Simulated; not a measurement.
# PrH4F2, PBE: a self-consistent calculation at fixed positions

Program: an electronic-structure code (development build), plane waves with its own PAW datasets. The system is an isolated atom, molecule or cluster in a periodic box.

## Input

Lengths are in Å, energies in eV and positions fractional. Keys for the starting density, mixing and convergence are left out.

```yaml
crystal:
  lattice:
    - [13.114568, 0.0, 0.0]
    - [0.0, 13.114568, 0.0]
    - [0.0, 0.0, 13.114568]
  atoms:
    - { symbol: Pr, position: [0.5, 0.5, 0.5] }
    - { symbol: H, position: [0.67975166, 0.5, 0.5] }
    - { symbol: H, position: [0.5, 0.67975166, 0.5] }
    - { symbol: H, position: [0.32024834, 0.5, 0.5] }
    - { symbol: H, position: [0.5, 0.32024834, 0.5] }
    - { symbol: F, position: [0.5, 0.5, 0.689939326] }
    - { symbol: F, position: [0.5, 0.5, 0.310060674] }
  symmetry: { detect: false, time_reversal: true }
kpoints:
  mp_grid: { grid: [1, 1, 1], shift: [0.0, 0.0, 0.0] }
magnetization:
  spin_polarized: false
scf:
  occupations: { method: fermi_dirac }
  lower_state_search: "off"
hamiltonian:
  pseudopotentials: { kind: paw }
  xc: pbe
basis:
  ecutwfc: 420
```

## Result

- Free energy: -8608.3183 eV per cell, -1229.7598 eV per atom (its zero depends on the PAW datasets)
- Energy extrapolated to zero smearing: -8608.1448 eV per cell
- Valence electrons: 31
- k-points at the start of the run: 1
- Spin: not polarised

Electrons near each atom are the smooth valence density's integral over a sphere (radii in Å: Pr 1.40, H 0.66, F 0.96). The spheres may overlap, only waves up to 11 Å⁻¹ are summed, and the values aren't ionic charges.

| Atom | Electrons |
|---|---|
| Pr 1 | 10.15 |
| H 2 | 0.50 |
| H 3 | 0.50 |
| H 4 | 0.50 |
| H 5 | 0.50 |
| F 6 | 6.54 |
| F 7 | 6.54 |

Long-wave Fourier components of the smooth valence density, as its integral over the cell times exp(-iG·r), in electrons:

| h k l | d, Å | Re | Im |
|---|---|---|---|
| 0 0 1 | 13.115 | -20.9 | 0.00 |
| 0 1 0 | 13.115 | -28.9 | 0.00 |
| 1 0 0 | 13.115 | -28.9 | 0.00 |
| 0 1 1 | 9.273 | 19.0 | 0.00 |
| 0 1 -1 | 9.273 | 19.0 | 0.00 |
| 1 0 1 | 9.273 | 19.0 | 0.00 |
| 1 0 -1 | 9.273 | 19.0 | 0.00 |
| 1 1 0 | 9.273 | 27.0 | 0.00 |
| 1 -1 0 | 9.273 | 27.0 | 0.00 |
| 1 1 1 | 7.572 | -17.3 | 0.00 |
| 1 1 -1 | 7.572 | -17.3 | 0.00 |
| 1 -1 1 | 7.572 | -17.3 | 0.00 |
| 1 -1 -1 | 7.572 | -17.3 | 0.00 |
| 0 0 2 | 6.557 | 3.66 | 0.00 |

This state isn't known to be the ground state.
